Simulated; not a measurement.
# Pb2O6Tl4, RPBE: a self-consistent calculation at fixed positions

Program: an electronic-structure code (development build), plane waves with its own PAW datasets. The cell is a known structure type with other elements put in, then strained and with its atoms displaced. It was generated, and needn't be a real material.

## Input

Lengths are in Å, energies in eV and positions fractional. Keys for the starting density, mixing and convergence are left out.

```yaml
crystal:
  lattice:
    - [5.235627, 3.553103, 0.041072]
    - [5.259716, -3.587941, 0.130799]
    - [-0.095323, 0.071971, -5.739519]
  atoms:
    - { symbol: Pb, position: [0.096843, 0.900798, 0.755363] }
    - { symbol: Pb, position: [0.907912, 0.094688, 0.246697] }
    - { symbol: O, position: [0.127366, 0.127076, 0.999867] }
    - { symbol: O, position: [0.873529, 0.881685, 0.497495] }
    - { symbol: O, position: [0.882139, 0.870997, 0.002247] }
    - { symbol: O, position: [0.120119, 0.117792, 0.499836] }
    - { symbol: O, position: [0.389024, 0.610848, 0.803136] }
    - { symbol: O, position: [0.620287, 0.386222, 0.310441] }
    - { symbol: Tl, position: [0.480474, 0.195537, 0.758162] }
    - { symbol: Tl, position: [0.515045, 0.804559, 0.24533] }
    - { symbol: Tl, position: [0.799841, 0.519829, 0.755005] }
    - { symbol: Tl, position: [0.191392, 0.483139, 0.241892] }
kpoints:
  mp_grid: { grid: [3, 3, 3], shift: [0.5, 0.5, 0.0] }
magnetization:
  spin_polarized: false
scf:
  occupations: { method: fermi_dirac }
  lower_state_search: "off"
hamiltonian:
  pseudopotentials: { kind: paw }
  xc: rpbe
basis:
  ecutwfc: 420
```

## Result

- Free energy: -73085.7804 eV per cell, -6090.4817 eV per atom (its zero depends on the PAW datasets)
- Energy extrapolated to zero smearing: -73085.7779 eV per cell
- Valence electrons: 116
- k-points at the start of the run: 14
- Spin: not polarised

Electrons near each atom are the smooth valence density's integral over a sphere (radii in Å: Pb 1.40, O 0.95, Tl 1.40). The spheres may overlap, only waves up to 11 Å⁻¹ are summed, and the values aren't ionic charges.

| Atom | Electrons |
|---|---|
| Pb 1 | 12.55 |
| Pb 2 | 12.63 |
| O 3 | 5.71 |
| O 4 | 5.68 |
| O 5 | 5.73 |
| O 6 | 5.70 |
| O 7 | 5.56 |
| O 8 | 5.55 |
| Tl 9 | 11.18 |
| Tl 10 | 11.18 |
| Tl 11 | 11.19 |
| Tl 12 | 11.18 |

Long-wave Fourier components of the smooth valence density, as its integral over the cell times exp(-iG·r), in electrons:

| h k l | d, Å | Re | Im |
|---|---|---|---|
| 0 1 0 | 5.919 | 12.2 | 0.43 |
| 1 0 0 | 5.886 | 12.5 | -0.20 |
| 0 0 1 | 5.736 | 2.07 | -0.09 |
| 1 1 0 | 5.245 | 15.5 | -0.52 |
| 0 1 -1 | 4.202 | 1.97 | 2.73 |
| 1 0 1 | 4.112 | 2.44 | -4.06 |
| 1 0 -1 | 4.103 | -2.30 | -2.18 |
| 0 1 1 | 4.041 | -2.77 | 1.93 |
| 1 1 -1 | 3.936 | -0.57 | 0.24 |
| 1 1 1 | 3.809 | -1.31 | 0.49 |
| 1 -1 0 | 3.570 | 20.0 | -0.61 |
| 1 2 0 | 3.148 | 10.7 | 0.43 |
| 2 1 0 | 3.133 | 11.2 | 0.88 |
| 1 -1 1 | 3.065 | 33.0 | 3.06 |

This state isn't known to be the ground state.
